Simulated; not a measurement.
# K2Si2Te4, a composed functional: a self-consistent calculation at fixed positions

Program: an electronic-structure code (development build), plane waves with its own PAW datasets. The cell is a known structure type with other elements put in, at an estimated volume. It was generated, and needn't be a real material.

## Input

Lengths are in Å, energies in eV and positions fractional. Keys for the starting density, mixing and convergence are left out.

```yaml
crystal:
  lattice:
    - [-4.172174, 4.172174, 3.548143]
    - [4.172174, -4.172174, 3.548143]
    - [4.172174, 4.172174, -3.548143]
  atoms:
    - { symbol: K, position: [0.25, 0.25, 0.0] }
    - { symbol: K, position: [0.75, 0.75, 0.0] }
    - { symbol: Si, position: [0.75, 0.25, 0.5] }
    - { symbol: Si, position: [0.25, 0.75, 0.5] }
    - { symbol: Te, position: [0.17544, 0.32456, 0.5] }
    - { symbol: Te, position: [0.32456, 0.82456, 0.14912] }
    - { symbol: Te, position: [0.82456, 0.67544, 0.5] }
    - { symbol: Te, position: [0.67544, 0.17544, 0.85088] }
kpoints:
  mp_grid: { grid: [2, 2, 2], shift: [0, 0, 0] }
magnetization:
  spin_polarized: false
scf:
  occupations: { method: fermi_dirac }
hamiltonian:
  pseudopotentials: { kind: paw }
  xc:
    exchange: pbe
    correlation: pbe
    exx: [{ coeff: 0.314, omega: 0.471 }, { coeff: 0.122 }]
basis:
  ecutwfc: 420
```

## Result

The hybrid ran on the mesh above. Its free energy and density were then corrected to a 4×4×3 mesh, by adding the change that a PBE run showed between the two meshes.

- Free energy: -32293.9018 eV per cell, -4036.7377 eV per atom (its zero depends on the PAW datasets)
- Valence electrons: 90
- k-points at the start of the run: 4
- Spin: not polarised

Electrons near each atom are the smooth valence density's integral over a sphere (radii in Å: K 1.40, Si 1.40, Te 1.40). The spheres may overlap, only waves up to 11 Å⁻¹ are summed, and the values aren't ionic charges.

| Atom | Electrons |
|---|---|
| K 1 | 7.86 |
| K 2 | 7.86 |
| Si 3 | 2.99 |
| Si 4 | 2.99 |
| Te 5 | 14.10 |
| Te 6 | 14.10 |
| Te 7 | 14.10 |
| Te 8 | 14.10 |

Long-wave Fourier components of the smooth valence density, as its integral over the cell times exp(-iG·r), in electrons:

| h k l | d, Å | Re | Im |
|---|---|---|---|
| 0 0 1 | 5.900 | -1.90 | 0.00 |
| 1 -1 0 | 5.900 | -1.91 | 0.00 |
| 1 -1 1 | 4.172 | -11.5 | 0.00 |
| 1 -1 -1 | 4.172 | -11.5 | 0.00 |
| 1 1 -1 | 3.548 | 28.5 | 0.00 |
| 0 1 1 | 3.303 | 29.3 | 0.00 |
| 0 1 -2 | 3.303 | -29.3 | 0.00 |
| 1 0 1 | 3.303 | -29.3 | 0.00 |
| 1 0 -2 | 3.303 | 29.3 | 0.00 |
| 1 -2 0 | 3.303 | -29.3 | 0.00 |
| 1 -2 1 | 3.303 | 29.3 | 0.00 |
| 2 -1 0 | 3.303 | 29.3 | 0.00 |
| 2 -1 -1 | 3.303 | -29.3 | 0.00 |
| 0 2 -1 | 3.041 | -15.9 | 0.00 |

This state isn't known to be the ground state.
